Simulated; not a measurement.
# KCrF6Cs2, PBEsol: a self-consistent calculation at fixed positions

Program: an electronic-structure code (development build), plane waves with its own PAW datasets. The cell is strained, with displaced atoms. It was generated, and needn't be a real material.

## Input

Lengths are in Å, energies in eV and positions fractional. Keys for the starting density, mixing and convergence are left out.

```yaml
crystal:
  lattice:
    - [0.137188, 4.355079, 4.421854]
    - [4.719429, -0.012267, 4.571309]
    - [4.66869, 4.453795, 0.038472]
  atoms:
    - { symbol: K, position: [0.499193, 0.498851, 0.50004] }
    - { symbol: Cr, position: [0.996013, 0.995237, 0.000709] }
    - { symbol: F, position: [0.778167, 0.210734, 0.208437] }
    - { symbol: F, position: [0.203491, 0.784517, 0.222269] }
    - { symbol: F, position: [0.216119, 0.776805, 0.78866] }
    - { symbol: F, position: [0.782755, 0.211373, 0.794874] }
    - { symbol: F, position: [0.209035, 0.222104, 0.780375] }
    - { symbol: F, position: [0.775642, 0.789731, 0.205149] }
    - { symbol: Cs, position: [0.264531, 0.237197, 0.247343] }
    - { symbol: Cs, position: [0.745208, 0.748548, 0.744598] }
kpoints:
  mp_grid: { grid: [4, 4, 4], shift: [0.5, 0.5, 0.5] }
magnetization:
  spin_polarized: false
scf:
  occupations: { method: cold, width: 0.0437 }
  lower_state_search: "off"
hamiltonian:
  pseudopotentials: { kind: paw }
  xc: pbesol
basis:
  ecutwfc: 420
```

## Result

- Free energy: -20848.7435 eV per cell, -2084.8743 eV per atom (its zero depends on the PAW datasets)
- Energy extrapolated to zero smearing: -20848.7354 eV per cell
- Valence electrons: 83
- k-points at the start of the run: 32
- Spin: not polarised

Electrons near each atom are the smooth valence density's integral over a sphere (radii in Å: K 1.40, Cr 1.40, F 0.96, Cs 1.40). The spheres may overlap, only waves up to 11 Å⁻¹ are summed, and the values aren't ionic charges.

| Atom | Electrons |
|---|---|
| K 1 | 7.90 |
| Cr 2 | 14.31 |
| F 3 | 6.69 |
| F 4 | 6.70 |
| F 5 | 6.68 |
| F 6 | 6.72 |
| F 7 | 6.68 |
| F 8 | 6.70 |
| Cs 9 | 6.69 |
| Cs 10 | 6.69 |

Long-wave Fourier components of the smooth valence density, as its integral over the cell times exp(-iG·r), in electrons:

| h k l | d, Å | Re | Im |
|---|---|---|---|
| 0 1 0 | 5.278 | 13.6 | 0.36 |
| 1 1 1 | 5.255 | 14.2 | 0.88 |
| 0 0 1 | 5.204 | 13.9 | -0.03 |
| 1 0 0 | 5.051 | 12.4 | 0.56 |
| 0 1 1 | 4.622 | 21.4 | -1.40 |
| 1 1 0 | 4.473 | 21.1 | 1.86 |
| 1 0 1 | 4.409 | 21.4 | 1.97 |
| 1 2 1 | 3.283 | 12.9 | 0.37 |
| 1 1 2 | 3.222 | 13.1 | 1.89 |
| 0 1 -1 | 3.181 | 12.6 | 1.01 |
| 1 -1 0 | 3.159 | 12.2 | 0.33 |
| 1 0 -1 | 3.150 | 12.2 | 0.92 |
| 2 1 1 | 3.101 | 12.0 | 0.27 |
| 1 2 2 | 2.808 | 1.30 | -0.22 |

This state isn't known to be the ground state.
